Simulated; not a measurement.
# NiGa15P16, r2SCAN: a self-consistent calculation at fixed positions

Program: an electronic-structure code (development build), plane waves with its own PAW datasets. The cell is a crystal's, with a point defect. It was generated, and needn't be a real material.

## Input

Lengths are in Å, energies in eV and positions fractional. Keys for the starting density, mixing and convergence are left out.

```yaml
crystal:
  lattice:
    - [-5.52573192, 5.52573192, 5.52573192]
    - [5.52573192, -5.52573192, 5.52573192]
    - [5.52573192, 5.52573192, -5.52573192]
  atoms:
    - { symbol: Ni, position: [0.0, 0.0, 0.0], spin: 2.0 }
    - { symbol: Ga, position: [0.0, 0.25, 0.75] }
    - { symbol: Ga, position: [0.0, 0.5, 0.5] }
    - { symbol: Ga, position: [0.0, 0.75, 0.25] }
    - { symbol: Ga, position: [0.25, 0.0, 0.75] }
    - { symbol: Ga, position: [0.25, 0.25, 0.5] }
    - { symbol: Ga, position: [0.25, 0.5, 0.25] }
    - { symbol: Ga, position: [0.25, 0.75, 0.0] }
    - { symbol: Ga, position: [0.5, 0.0, 0.5] }
    - { symbol: Ga, position: [0.5, 0.25, 0.25] }
    - { symbol: Ga, position: [0.5, 0.5, 0.0] }
    - { symbol: Ga, position: [0.5, 0.75, 0.75] }
    - { symbol: Ga, position: [0.75, 0.0, 0.25] }
    - { symbol: Ga, position: [0.75, 0.25, 0.0] }
    - { symbol: Ga, position: [0.75, 0.5, 0.75] }
    - { symbol: Ga, position: [0.75, 0.75, 0.5] }
    - { symbol: P, position: [0.25375695, 0.25375695, 0.25375695] }
    - { symbol: P, position: [0.25, 0.5, 0.0] }
    - { symbol: P, position: [0.25, 0.75, 0.75] }
    - { symbol: P, position: [0.25, 0.0, 0.5] }
    - { symbol: P, position: [0.5, 0.25, 0.0] }
    - { symbol: P, position: [0.5, 0.5, 0.75] }
    - { symbol: P, position: [0.5, 0.75, 0.5] }
    - { symbol: P, position: [0.5, 0.0, 0.25] }
    - { symbol: P, position: [0.75, 0.25, 0.75] }
    - { symbol: P, position: [0.75, 0.5, 0.5] }
    - { symbol: P, position: [0.75, 0.75, 0.25] }
    - { symbol: P, position: [0.74624305, 0.0, 0.0] }
    - { symbol: P, position: [0.0, 0.25, 0.5] }
    - { symbol: P, position: [0.0, 0.5, 0.25] }
    - { symbol: P, position: [0.0, 0.74624305, 0.0] }
    - { symbol: P, position: [0.0, 0.0, 0.74624305] }
kpoints:
  mp_grid: { grid: [3, 3, 3], shift: [0.5, 0.5, 0.5] }
magnetization:
  spin_polarized: true
scf:
  occupations: { method: fermi_dirac, width: 0.0904 }
hamiltonian:
  pseudopotentials: { kind: paw }
  xc: r2scan
basis:
  ecutwfc: 500
total_charge: -1
```

## Result

- Free energy: -74853.6408 eV per cell, -2339.1763 eV per atom (its zero depends on the PAW datasets)
- Energy extrapolated to zero smearing: -74853.6271 eV per cell
- Valence electrons: 294
- k-points at the start of the run: 14 (the crystal's symmetry wasn't imposed)
- Spin: collinear

Electrons near each atom are the smooth valence density's integral over a sphere (radii in Å: Ni 1.38, Ga 1.40, P 1.39). The spheres may overlap, only waves up to 11 Å⁻¹ are summed, and the values aren't ionic charges. The spin moments are the program's own, from other spheres that don't overlap.

| Atom | Electrons | Spin moment, μB |
|---|---|---|
| Ni 1 | 17.34 | 1.33 |
| Ga 2 | 12.21 | 0.00 |
| Ga 3 | 12.21 | 0.00 |
| Ga 4 | 12.22 | 0.00 |
| Ga 5 | 12.21 | 0.00 |
| Ga 6 | 12.22 | 0.00 |
| Ga 7 | 12.22 | 0.00 |
| Ga 8 | 12.22 | 0.00 |
| Ga 9 | 12.21 | 0.00 |
| Ga 10 | 12.22 | 0.00 |
| Ga 11 | 12.21 | 0.00 |
| Ga 12 | 12.22 | 0.00 |
| Ga 13 | 12.22 | 0.00 |
| Ga 14 | 12.22 | 0.00 |
| Ga 15 | 12.22 | 0.00 |
| Ga 16 | 12.21 | 0.00 |
| P 17 | 4.60 | 0.06 |
| P 18 | 4.63 | 0.01 |
| P 19 | 4.63 | 0.01 |
| P 20 | 4.63 | 0.00 |
| P 21 | 4.63 | 0.01 |
| P 22 | 4.63 | 0.00 |
| P 23 | 4.63 | 0.01 |
| P 24 | 4.63 | 0.00 |
| P 25 | 4.63 | 0.01 |
| P 26 | 4.63 | 0.01 |
| P 27 | 4.63 | 0.00 |
| P 28 | 4.60 | 0.06 |
| P 29 | 4.63 | 0.00 |
| P 30 | 4.63 | 0.00 |
| P 31 | 4.60 | 0.06 |
| P 32 | 4.62 | 0.01 |

Long-wave Fourier components of the smooth valence density, as its integral over the cell times exp(-iG·r), in electrons:

| h k l | d, Å | Re | Im |
|---|---|---|---|
| 0 0 1 | 7.815 | 4.86 | -0.01 |
| 0 1 0 | 7.815 | 4.89 | 0.00 |
| 0 1 -1 | 7.815 | 4.86 | 0.01 |
| 1 0 0 | 7.815 | 4.89 | 0.00 |
| 1 0 -1 | 7.815 | 4.86 | 0.01 |
| 1 -1 0 | 7.815 | 4.89 | 0.00 |
| 1 1 -1 | 5.526 | 4.61 | 0.00 |
| 1 -1 1 | 5.526 | 4.61 | 0.00 |
| 1 -1 -1 | 5.526 | 4.61 | 0.00 |
| 0 1 1 | 4.512 | 4.76 | 0.21 |
| 0 1 -2 | 4.512 | 4.72 | 0.25 |
| 0 2 -1 | 4.512 | 4.76 | -0.21 |
| 1 0 1 | 4.512 | 4.76 | 0.21 |
| 1 0 -2 | 4.512 | 4.72 | 0.25 |

This state isn't known to be the ground state.
